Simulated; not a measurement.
# ZnNa4P2, r2SCAN: a self-consistent calculation at fixed positions

Program: an electronic-structure code (development build), plane waves with its own PAW datasets. The cell is a known structure type with other elements put in, at an estimated volume. It was generated, and needn't be a real material.

## Input

Lengths are in Å, energies in eV and positions fractional. Keys for the starting density, mixing and convergence are left out.

```yaml
crystal:
  lattice:
    - [2.742358, 4.749903, 0.0]
    - [-2.742358, 4.749903, 0.0]
    - [-2.742358, 1.583298, 8.683896]
  atoms:
    - { symbol: Zn, position: [0.0, 0.0, 0.0] }
    - { symbol: Na, position: [0.3921, 0.2158, 0.1763] }
    - { symbol: Na, position: [0.6079, 0.7842, 0.8237] }
    - { symbol: P, position: [0.0884, 0.8232, 0.2652] }
    - { symbol: P, position: [0.9116, 0.1768, 0.7348] }
    - { symbol: Na, position: [0.208, 0.584, 0.624] }
    - { symbol: Na, position: [0.792, 0.416, 0.376] }
kpoints:
  mp_grid: { grid: [4, 4, 2], shift: [0.0, 0.0, 0.5] }
magnetization:
  spin_polarized: false
scf:
  occupations: { method: fermi_dirac }
  lower_state_search: "off"
hamiltonian:
  pseudopotentials: { kind: paw }
  xc: r2scan
basis:
  ecutwfc: 500
```

## Result

- Free energy: -10801.1426 eV per cell, -1543.0204 eV per atom (its zero depends on the PAW datasets)
- Energy extrapolated to zero smearing: -10801.1422 eV per cell
- Valence electrons: 58
- k-points at the start of the run: 10
- Spin: not polarised

Electrons near each atom are the smooth valence density's integral over a sphere (radii in Å: Zn 1.40, Na 1.40, P 1.39). The spheres may overlap, only waves up to 11 Å⁻¹ are summed, and the values aren't ionic charges.

| Atom | Electrons |
|---|---|
| Zn 1 | 11.28 |
| Na 2 | 8.15 |
| Na 3 | 8.15 |
| P 4 | 4.29 |
| P 5 | 4.29 |
| Na 6 | 8.14 |
| Na 7 | 8.14 |

Long-wave Fourier components of the smooth valence density, as the integral over the cell of the density times exp(-iG·r), in electrons:

| h k l | d, Å | Re | Im |
|---|---|---|---|
| 0 0 1 | 8.684 | 5.97 | 0.00 |
| 0 1 1 | 4.673 | 8.24 | 0.00 |
| 1 0 0 | 4.673 | 8.24 | 0.00 |
| 1 1 0 | 4.673 | 8.24 | 0.00 |
| 0 1 0 | 4.463 | 3.18 | 0.00 |
| 1 0 -1 | 4.463 | 3.18 | 0.00 |
| 1 1 1 | 4.463 | 3.18 | 0.00 |
| 0 0 2 | 4.342 | -5.66 | 0.00 |
| 0 1 2 | 3.838 | 0.04 | 0.00 |
| 1 0 1 | 3.838 | 0.04 | 0.00 |
| 1 1 -1 | 3.838 | 0.04 | 0.00 |
| 0 1 -1 | 3.510 | 31.8 | 0.00 |
| 1 0 -2 | 3.510 | 31.8 | 0.00 |
| 1 1 2 | 3.510 | 31.8 | 0.00 |

This state isn't known to be the ground state.
